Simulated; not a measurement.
# Zn4P4Yb2, r2SCAN +U: a self-consistent calculation at fixed positions

Program: an electronic-structure code (development build), plane waves with its own PAW datasets. The cell is a slab in vacuum. It was generated, and needn't be a real material.

## Input

Lengths are in Å, energies in eV and positions fractional. Keys for the starting density, mixing and convergence are left out.

```yaml
crystal:
  lattice:
    - [4.012732, 0.0, 0.0]
    - [-0.131058, -7.027922, 0.0]
    - [0.0, 0.0, 14.157335]
  atoms:
    - { symbol: Zn, position: [0.577258, 0.614584, 0.125745] }
    - { symbol: Zn, position: [0.031879, 0.535992, 0.373179] }
    - { symbol: Zn, position: [0.060165, 0.372425, 0.189037] }
    - { symbol: Zn, position: [0.570198, 0.258704, 0.463529] }
    - { symbol: P, position: [0.546222, 0.203339, 0.133171] }
    - { symbol: P, position: [0.110796, 0.227869, 0.373888] }
    - { symbol: P, position: [0.079761, 0.727798, 0.231874] }
    - { symbol: P, position: [0.566225, 0.669312, 0.473397] }
    - { symbol: Yb, position: [0.023532, 0.985196, 0.042053] }
    - { symbol: Yb, position: [0.576332, 0.928589, 0.271801] }
kpoints:
  mp_grid: { grid: [5, 3, 1], shift: [0.0, 0.0, 0.0] }
magnetization:
  spin_polarized: false
scf:
  occupations: { method: fermi_dirac }
hamiltonian:
  pseudopotentials: { kind: paw }
  xc: r2scan
  hubbard:
    projectors: all-electron-ortho-atomic
    sites: [{ species: Yb, l: f, u_eff: 3.76 }]
basis:
  ecutwfc: 500
```

## Result

- Free energy: -43951.1442 eV per cell, -4395.1144 eV per atom (its zero depends on the PAW datasets)
- Energy extrapolated to zero smearing: -43951.0517 eV per cell
- Valence electrons: 116
- k-points at the start of the run: 8
- Spin: not polarised

Electrons near each atom are the smooth valence density's integral over a sphere (radii in Å: Zn 1.40, P 1.39, Yb 1.40). The spheres may overlap, only waves up to 11 Å⁻¹ are summed, and the values aren't ionic charges.

| Atom | Electrons |
|---|---|
| Zn 1 | 11.06 |
| Zn 2 | 11.42 |
| Zn 3 | 11.20 |
| Zn 4 | 11.12 |
| P 5 | 4.55 |
| P 6 | 4.64 |
| P 7 | 4.74 |
| P 8 | 4.07 |
| Yb 9 | 22.03 |
| Yb 10 | 22.23 |

Eigenvalues of the Hubbard occupation matrices (for one spin):

- Yb 9 4f: 0.99 1.00 1.00 1.00 1.00 1.00 1.00
- Yb 10 4f: 0.96 0.98 0.98 0.99 0.99 0.99 1.00

Long-wave Fourier components of the smooth valence density, as its integral over the cell times exp(-iG·r), in electrons:

| h k l | d, Å | Re | Im |
|---|---|---|---|
| 0 0 1 | 14.157 | 7.95 | -72.3 |
| 0 0 2 | 7.079 | -1.21 | -7.73 |
| 0 1 0 | 7.028 | 13.2 | 2.16 |
| 0 1 1 | 6.295 | 25.3 | 3.83 |
| 0 1 -1 | 6.295 | 13.9 | 13.6 |
| 0 1 2 | 4.987 | 5.86 | -15.0 |
| 0 1 -2 | 4.987 | 0.90 | -6.97 |
| 0 0 3 | 4.719 | 0.86 | -15.2 |
| 1 0 0 | 4.012 | 2.26 | 7.86 |
| 0 1 3 | 3.918 | 16.7 | 22.7 |
| 0 1 -3 | 3.918 | 34.2 | 1.70 |
| 1 0 1 | 3.860 | 24.0 | -0.78 |
| 1 0 -1 | 3.860 | 13.0 | -7.15 |
| 0 0 4 | 3.539 | 11.1 | -6.10 |

This state isn't known to be the ground state.
